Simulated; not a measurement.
# Pb4O4H4Br4, r2SCAN: a self-consistent calculation at fixed positions

Program: an electronic-structure code (development build), plane waves with its own PAW datasets. The cell is a known structure type with other elements put in, at an estimated volume. It was generated, and needn't be a real material.

## Input

Lengths are in Å, energies in eV and positions fractional. Keys for the starting density, mixing and convergence are left out.

```yaml
crystal:
  lattice:
    - [7.470731, 0.0, 0.0]
    - [0.0, 4.020373, 0.0]
    - [0.0, 0.0, 9.999039]
  atoms:
    - { symbol: Pb, position: [0.8194, 0.25, 0.58142] }
    - { symbol: Pb, position: [0.6806, 0.75, 0.08142] }
    - { symbol: Pb, position: [0.3194, 0.25, 0.91858] }
    - { symbol: Pb, position: [0.1806, 0.75, 0.41858] }
    - { symbol: O, position: [0.881, 0.75, 0.473] }
    - { symbol: O, position: [0.619, 0.25, 0.973] }
    - { symbol: O, position: [0.381, 0.75, 0.027] }
    - { symbol: O, position: [0.119, 0.25, 0.527] }
    - { symbol: H, position: [0.76, 0.75, 0.41] }
    - { symbol: H, position: [0.74, 0.25, 0.91] }
    - { symbol: H, position: [0.26, 0.75, 0.09] }
    - { symbol: H, position: [0.24, 0.25, 0.59] }
    - { symbol: Br, position: [0.5471, 0.25, 0.3206] }
    - { symbol: Br, position: [0.9529, 0.75, 0.8206] }
    - { symbol: Br, position: [0.0471, 0.25, 0.1794] }
    - { symbol: Br, position: [0.4529, 0.75, 0.6794] }
kpoints:
  mp_grid: { grid: [3, 5, 2], shift: [0.5, 0.5, 0.0] }
magnetization:
  spin_polarized: false
scf:
  occupations: { method: fermi_dirac }
  lower_state_search: "off"
hamiltonian:
  pseudopotentials: { kind: paw }
  xc: r2scan
basis:
  ecutwfc: 500
```

## Result

- Free energy: -61199.3445 eV per cell, -3824.9590 eV per atom (its zero depends on the PAW datasets)
- Energy extrapolated to zero smearing: -61199.3445 eV per cell
- Valence electrons: 112
- k-points at the start of the run: 12
- Spin: not polarised

Electrons near each atom are the smooth valence density's integral over a sphere (radii in Å: Pb 1.40, O 0.95, H 0.66, Br 1.40). The spheres may overlap, only waves up to 11 Å⁻¹ are summed, and the values aren't ionic charges.

| Atom | Electrons |
|---|---|
| Pb 1 | 11.89 |
| Pb 2 | 11.89 |
| Pb 3 | 11.89 |
| Pb 4 | 11.89 |
| O 5 | 5.78 |
| O 6 | 5.78 |
| O 7 | 5.78 |
| O 8 | 5.78 |
| H 9 | 0.76 |
| H 10 | 0.76 |
| H 11 | 0.76 |
| H 12 | 0.76 |
| Br 13 | 6.08 |
| Br 14 | 6.08 |
| Br 15 | 6.08 |
| Br 16 | 6.08 |

Long-wave Fourier components of the smooth valence density, as its integral over the cell times exp(-iG·r), in electrons:

| h k l | d, Å | Re | Im |
|---|---|---|---|
| 1 0 1 | 5.985 | -24.0 | 0.00 |
| 1 0 -1 | 5.985 | -24.0 | 0.00 |
| 0 0 2 | 5.000 | 30.9 | 0.00 |
| 1 0 2 | 4.155 | 18.9 | 0.00 |
| 1 0 -2 | 4.155 | -18.9 | 0.00 |
| 2 0 0 | 3.735 | -10.9 | 0.00 |
| 0 1 1 | 3.730 | 7.80 | 0.00 |
| 0 1 -1 | 3.730 | -7.80 | 0.00 |
| 2 0 1 | 3.499 | -16.8 | 0.00 |
| 2 0 -1 | 3.499 | 16.8 | 0.00 |
| 1 1 1 | 3.337 | -13.1 | 0.00 |
| 1 1 -1 | 3.337 | -13.1 | 0.00 |
| 1 -1 1 | 3.337 | 13.1 | 0.00 |
| 1 -1 -1 | 3.337 | 13.1 | 0.00 |

This state isn't known to be the ground state.
